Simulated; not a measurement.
# S2O10Al2, a composed functional: a self-consistent calculation at fixed positions

Program: an electronic-structure code (development build), plane waves with its own PAW datasets. The cell is a known structure type with other elements put in, at an estimated volume. It was generated, and needn't be a real material.

## Input

Lengths are in Å, energies in eV and positions fractional. Keys for the starting density, mixing and convergence are left out.

```yaml
crystal:
  lattice:
    - [6.377615, 0.0, 0.0]
    - [0.0, 6.377615, 0.0]
    - [0.0, 0.0, 4.177383]
  atoms:
    - { symbol: S, position: [0.0, 0.0, 0.5] }
    - { symbol: S, position: [0.5, 0.5, 0.5] }
    - { symbol: O, position: [0.538, 0.683, 0.285] }
    - { symbol: O, position: [0.817, 0.038, 0.285] }
    - { symbol: O, position: [0.462, 0.317, 0.285] }
    - { symbol: O, position: [0.183, 0.962, 0.285] }
    - { symbol: O, position: [0.962, 0.817, 0.715] }
    - { symbol: O, position: [0.683, 0.462, 0.715] }
    - { symbol: O, position: [0.038, 0.183, 0.715] }
    - { symbol: O, position: [0.317, 0.538, 0.715] }
    - { symbol: Al, position: [0.0, 0.5, 0.6176] }
    - { symbol: Al, position: [0.5, 0.0, 0.3824] }
    - { symbol: O, position: [0.0, 0.5, 0.22] }
    - { symbol: O, position: [0.5, 0.0, 0.78] }
kpoints:
  mp_grid: { grid: [3, 3, 4], shift: [0.5, 0.5, 0.5] }
magnetization:
  spin_polarized: false
scf:
  occupations: { method: methfessel_paxton, width: 0.0106 }
  lower_state_search: "off"
hamiltonian:
  pseudopotentials: { kind: paw }
  xc: { exchange: b88, correlation: lda }
basis:
  ecutwfc: 420
```

## Result

- Free energy: -8709.8426 eV per cell, -622.1316 eV per atom (its zero depends on the PAW datasets)
- Energy extrapolated to zero smearing: -8709.8425 eV per cell
- Valence electrons: 78
- k-points at the start of the run: 6
- Spin: not polarised

Electrons near each atom are the smooth valence density's integral over a sphere (radii in Å: S 1.32, O 0.95, Al 1.40). The spheres may overlap, only waves up to 11 Å⁻¹ are summed, and the values aren't ionic charges.

| Atom | Electrons |
|---|---|
| S 1 | 9.81 |
| S 2 | 9.81 |
| O 3 | 5.93 |
| O 4 | 5.93 |
| O 5 | 5.93 |
| O 6 | 5.93 |
| O 7 | 5.93 |
| O 8 | 5.93 |
| O 9 | 5.93 |
| O 10 | 5.93 |
| Al 11 | 2.99 |
| Al 12 | 2.99 |
| O 13 | 5.59 |
| O 14 | 5.59 |

Long-wave Fourier components of the smooth valence density, as its integral over the cell times exp(-iG·r), in electrons:

| h k l | d, Å | Re | Im |
|---|---|---|---|
| 1 1 0 | 4.510 | 11.2 | 0.00 |
| 1 -1 0 | 4.510 | 11.2 | 0.00 |
| 0 0 1 | 4.177 | -15.4 | 0.00 |
| 0 1 1 | 3.494 | 0.00 | -1.73 |
| 0 1 -1 | 3.494 | 0.00 | 1.73 |
| 1 0 1 | 3.494 | 0.00 | 1.73 |
| 1 0 -1 | 3.494 | 0.00 | -1.73 |
| 0 2 0 | 3.189 | 19.1 | 0.00 |
| 2 0 0 | 3.189 | 19.1 | 0.00 |
| 1 1 1 | 3.065 | -8.65 | 0.00 |
| 1 1 -1 | 3.065 | -8.65 | 0.00 |
| 1 -1 1 | 3.065 | -8.65 | 0.00 |
| 1 -1 -1 | 3.065 | -8.65 | 0.00 |
| 0 2 1 | 2.535 | -2.83 | 0.00 |

This state isn't known to be the ground state.
